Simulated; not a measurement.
# Zn2CuAs2O8LaB2Au2, PBE: a self-consistent calculation at fixed positions

Program: an electronic-structure code (development build), plane waves with its own PAW datasets. The cell is a stack of two films. It was generated, and needn't be a real material.

## Input

Lengths are in Å, energies in eV and positions fractional. Keys for the starting density, mixing and convergence are left out.

```yaml
crystal:
  lattice:
    - [4.457877, 0.010454, -0.002102]
    - [-1.988686, -4.953917, 0.041801]
    - [-0.004883, -0.086205, 10.440733]
  atoms:
    - { symbol: Zn, position: [0.267209, 0.72136, 0.122233] }
    - { symbol: Zn, position: [0.749671, 0.931848, 0.520273] }
    - { symbol: Cu, position: [0.510686, 0.330975, 0.320047] }
    - { symbol: As, position: [0.891076, 0.074928, 0.181062] }
    - { symbol: As, position: [0.118061, 0.58078, 0.461054] }
    - { symbol: O, position: [0.204544, 0.03249, 0.215435] }
    - { symbol: O, position: [0.811091, 0.630748, 0.41977] }
    - { symbol: O, position: [0.942771, 0.36088, 0.072916] }
    - { symbol: O, position: [0.069229, 0.300168, 0.563816] }
    - { symbol: O, position: [0.695472, 0.753564, 0.10421] }
    - { symbol: O, position: [0.319864, 0.906807, 0.535231] }
    - { symbol: O, position: [0.752777, 0.097433, 0.336603] }
    - { symbol: O, position: [0.251737, 0.55407, 0.303098] }
    - { symbol: La, position: [0.978503, 0.9956, 0.950511] }
    - { symbol: B, position: [0.486744, 0.026559, 0.756141] }
    - { symbol: B, position: [0.302589, 0.659372, 0.824723] }
    - { symbol: Au, position: [0.111029, 0.274244, 0.710452] }
    - { symbol: Au, position: [0.687711, 0.425401, 0.873034] }
kpoints:
  mp_grid: { grid: [4, 4, 2], shift: [0.0, 0.0, 0.5] }
magnetization:
  spin_polarized: false
scf:
  occupations: { method: fermi_dirac }
  lower_state_search: "off"
hamiltonian:
  pseudopotentials: { kind: paw }
  xc: pbe
basis:
  ecutwfc: 420
```

## Result

- Free energy: -60355.2535 eV per cell, -3353.0696 eV per atom (its zero depends on the PAW datasets)
- Energy extrapolated to zero smearing: -60355.1427 eV per cell
- Valence electrons: 176
- k-points at the start of the run: 16
- Spin: not polarised

Electrons near each atom are the smooth valence density's integral over a sphere (radii in Å: Zn 1.40, Cu 1.40, As 1.40, O 0.95, La 1.40, B 1.15, Au 1.40). The spheres may overlap, only waves up to 11 Å⁻¹ are summed, and the values aren't ionic charges.

| Atom | Electrons |
|---|---|
| Zn 1 | 11.86 |
| Zn 2 | 11.73 |
| Cu 3 | 19.05 |
| As 4 | 16.83 |
| As 5 | 16.60 |
| O 6 | 6.02 |
| O 7 | 6.00 |
| O 8 | 5.69 |
| O 9 | 6.37 |
| O 10 | 5.82 |
| O 11 | 5.68 |
| O 12 | 5.77 |
| O 13 | 5.77 |
| La 14 | 8.60 |
| B 15 | 2.43 |
| B 16 | 2.48 |
| Au 17 | 19.27 |
| Au 18 | 17.91 |

Long-wave Fourier components of the smooth valence density, as its integral over the cell times exp(-iG·r), in electrons:

| h k l | d, Å | Re | Im |
|---|---|---|---|
| 0 0 1 | 10.440 | -9.83 | -22.5 |
| 0 0 2 | 5.220 | -5.02 | 6.37 |
| 0 1 0 | 4.949 | -8.26 | -20.2 |
| 0 1 1 | 4.501 | 13.1 | -6.06 |
| 0 1 -1 | 4.444 | -7.30 | 7.40 |
| 1 0 0 | 4.133 | 18.3 | 3.26 |
| 1 -1 0 | 3.993 | 1.01 | 16.1 |
| 1 0 1 | 3.850 | 1.26 | 19.7 |
| 1 0 -1 | 3.836 | -1.44 | 1.74 |
| 1 -1 -1 | 3.740 | 7.97 | -12.2 |
| 1 -1 1 | 3.719 | 3.04 | -5.68 |
| 0 1 2 | 3.621 | 10.2 | 3.74 |
| 0 1 -2 | 3.562 | -10.5 | 61.7 |
| 0 0 3 | 3.480 | -18.0 | -2.84 |

This state isn't known to be the ground state.
